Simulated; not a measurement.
# TiHf7O16, r2SCAN +U: a self-consistent calculation at fixed positions

Program: an electronic-structure code (development build), plane waves with its own PAW datasets. The cell is a crystal's, with a point defect. It was generated, and needn't be a real material.

## Input

Lengths are in Å, energies in eV and positions fractional. Keys for the starting density, mixing and convergence are left out.

```yaml
crystal:
  lattice:
    - [0.0, 5.05903707, 5.05903707]
    - [5.05903707, 0.0, 5.05903707]
    - [5.05903707, 5.05903707, 0.0]
  atoms:
    - { symbol: Ti, position: [0.0, 0.0, 0.0], spin: 1.0 }
    - { symbol: Hf, position: [0.0, 0.0, 0.5] }
    - { symbol: Hf, position: [0.0, 0.5, 0.0] }
    - { symbol: Hf, position: [0.0, 0.5, 0.5] }
    - { symbol: Hf, position: [0.5, 0.0, 0.0] }
    - { symbol: Hf, position: [0.5, 0.0, 0.5] }
    - { symbol: Hf, position: [0.5, 0.5, 0.0] }
    - { symbol: Hf, position: [0.5, 0.5, 0.5] }
    - { symbol: O, position: [0.125, 0.125, 0.125] }
    - { symbol: O, position: [0.125, 0.125, 0.625] }
    - { symbol: O, position: [0.125, 0.625, 0.125] }
    - { symbol: O, position: [0.125, 0.625, 0.625] }
    - { symbol: O, position: [0.625, 0.125, 0.125] }
    - { symbol: O, position: [0.625, 0.125, 0.625] }
    - { symbol: O, position: [0.625, 0.625, 0.125] }
    - { symbol: O, position: [0.625, 0.625, 0.625] }
    - { symbol: O, position: [0.375, 0.375, 0.375] }
    - { symbol: O, position: [0.375, 0.375, 0.875] }
    - { symbol: O, position: [0.375, 0.875, 0.375] }
    - { symbol: O, position: [0.375, 0.875, 0.875] }
    - { symbol: O, position: [0.875, 0.375, 0.375] }
    - { symbol: O, position: [0.875, 0.375, 0.875] }
    - { symbol: O, position: [0.875, 0.875, 0.375] }
    - { symbol: O, position: [0.875, 0.875, 0.875] }
kpoints:
  mp_grid: { grid: [3, 3, 3], shift: [0.0, 0.0, 0.0] }
magnetization:
  spin_polarized: true
scf:
  occupations: { method: fermi_dirac, width: 0.0933 }
hamiltonian:
  pseudopotentials: { kind: paw }
  xc: r2scan
  hubbard:
    projectors: all-electron-ortho-atomic
    sites: [{ species: Ti, l: d, u_eff: 6.04 }]
basis:
  ecutwfc: 500
total_charge: -1
```

## Result

- Free energy: -121758.0346 eV per cell, -5073.2514 eV per atom (its zero depends on the PAW datasets)
- Energy extrapolated to zero smearing: -121758.0346 eV per cell
- Valence electrons: 291
- k-points at the start of the run: 14 (the crystal's symmetry wasn't imposed)
- Spin: collinear

Electrons near each atom are the smooth valence density's integral over a sphere (radii in Å: Ti 1.40, Hf 1.40, O 0.95). The spheres may overlap, only waves up to 11 Å⁻¹ are summed, and the values aren't ionic charges. The spin moments are the program's own, from other spheres that don't overlap.

| Atom | Electrons | Spin moment, μB |
|---|---|---|
| Ti 1 | 10.86 | 0.80 |
| Hf 2 | 24.15 | 0.00 |
| Hf 3 | 24.15 | 0.00 |
| Hf 4 | 24.15 | 0.00 |
| Hf 5 | 24.15 | 0.00 |
| Hf 6 | 24.15 | 0.00 |
| Hf 7 | 24.15 | 0.00 |
| Hf 8 | 24.15 | 0.00 |
| O 9 | 5.85 | 0.00 |
| O 10 | 5.86 | 0.00 |
| O 11 | 5.86 | 0.00 |
| O 12 | 5.88 | 0.00 |
| O 13 | 5.85 | 0.00 |
| O 14 | 5.88 | 0.00 |
| O 15 | 5.88 | 0.00 |
| O 16 | 5.88 | 0.00 |
| O 17 | 5.88 | 0.00 |
| O 18 | 5.88 | 0.00 |
| O 19 | 5.88 | 0.00 |
| O 20 | 5.85 | 0.00 |
| O 21 | 5.88 | 0.00 |
| O 22 | 5.86 | 0.00 |
| O 23 | 5.86 | 0.00 |
| O 24 | 5.85 | 0.00 |

Eigenvalues of the Hubbard occupation matrices (spin up; spin down):

- Ti 1 3d: 0.05 0.14 0.17 0.17 0.99; 0.04 0.05 0.14 0.15 0.15

Long-wave Fourier components of the smooth valence density, as its integral over the cell times exp(-iG·r), in electrons:

| h k l | d, Å | Re | Im |
|---|---|---|---|
| 0 1 0 | 5.842 | -12.6 | 0.00 |
| 1 0 0 | 5.842 | -12.6 | 0.00 |
| 1 1 1 | 5.842 | -12.6 | 0.00 |
| 0 0 1 | 5.842 | -12.6 | 0.00 |
| 0 1 1 | 5.059 | -12.3 | 0.00 |
| 1 0 1 | 5.059 | -12.4 | 0.00 |
| 1 1 0 | 5.059 | -12.4 | 0.00 |
| 1 -1 0 | 3.577 | -11.0 | 0.00 |
| 1 2 1 | 3.577 | -11.0 | 0.00 |
| 2 1 1 | 3.577 | -11.1 | 0.00 |
| 0 1 -1 | 3.577 | -11.1 | 0.00 |
| 1 0 -1 | 3.577 | -11.0 | 0.00 |
| 1 1 2 | 3.577 | -11.0 | 0.00 |
| 0 2 1 | 3.051 | -10.2 | 0.00 |

This state isn't known to be the ground state.
